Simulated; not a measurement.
# NdCuSb3, r2SCAN: a self-consistent calculation at fixed positions

Program: an electronic-structure code (development build), plane waves with its own PAW datasets. The cell is a known structure type with other elements put in, then strained and with its atoms displaced. It was generated, and needn't be a real material.

## Input

Lengths are in Å, energies in eV and positions fractional. Keys for the starting density, mixing and convergence are left out.

```yaml
crystal:
  lattice:
    - [0.004211, 4.564888, 0.092563]
    - [4.340127, 0.004211, 0.058997]
    - [2.099118, 2.169937, -5.65765]
  atoms:
    - { symbol: Nd, position: [0.55859, 0.558898, 0.876545] }
    - { symbol: Cu, position: [0.184432, 0.18707, 0.636852] }
    - { symbol: Sb, position: [0.956903, 0.975439, 0.082963] }
    - { symbol: Sb, position: [0.809078, 0.309223, 0.373182] }
    - { symbol: Sb, position: [0.322452, 0.822999, 0.361343] }
kpoints:
  mp_grid: { grid: [4, 5, 3], shift: [0.0, 0.0, 0.5] }
magnetization:
  spin_polarized: false
scf:
  occupations: { method: cold, width: 0.0416 }
hamiltonian:
  pseudopotentials: { kind: paw }
  xc: r2scan
basis:
  ecutwfc: 500
```

## Result

- Free energy: -33469.9541 eV per cell, -6693.9908 eV per atom (its zero depends on the PAW datasets)
- Energy extrapolated to zero smearing: -33469.9546 eV per cell
- Valence electrons: 78
- k-points at the start of the run: 31
- Spin: not polarised

Electrons near each atom are the smooth valence density's integral over a sphere (radii in Å: Nd 1.40, Cu 1.40, Sb 1.40). The spheres may overlap, only waves up to 11 Å⁻¹ are summed, and the values aren't ionic charges.

| Atom | Electrons |
|---|---|
| Nd 1 | 11.50 |
| Cu 2 | 18.63 |
| Sb 3 | 13.45 |
| Sb 4 | 13.29 |
| Sb 5 | 13.30 |

Long-wave Fourier components of the smooth valence density, as its integral over the cell times exp(-iG·r), in electrons:

| h k l | d, Å | Re | Im |
|---|---|---|---|
| 0 0 1 | 5.728 | -9.61 | -4.06 |
| 1 0 0 | 4.298 | 7.98 | -8.46 |
| 1 0 1 | 4.181 | 9.68 | 8.55 |
| 0 1 0 | 4.093 | 9.74 | -10.6 |
| 0 1 1 | 4.023 | 9.29 | 7.11 |
| 1 1 1 | 3.146 | 12.5 | -1.52 |
| 1 -1 0 | 3.142 | 12.5 | 1.28 |
| 1 0 -1 | 2.988 | -9.96 | 15.2 |
| 0 1 -1 | 2.905 | -9.95 | 16.9 |
| 1 0 2 | 2.872 | -9.82 | -14.8 |
| 0 0 2 | 2.864 | 0.65 | 1.60 |
| 0 1 2 | 2.830 | -10.9 | -16.1 |
| 1 1 0 | 2.813 | 13.6 | -23.1 |
| 1 -1 -1 | 2.765 | 13.0 | -22.2 |

This state isn't known to be the ground state.
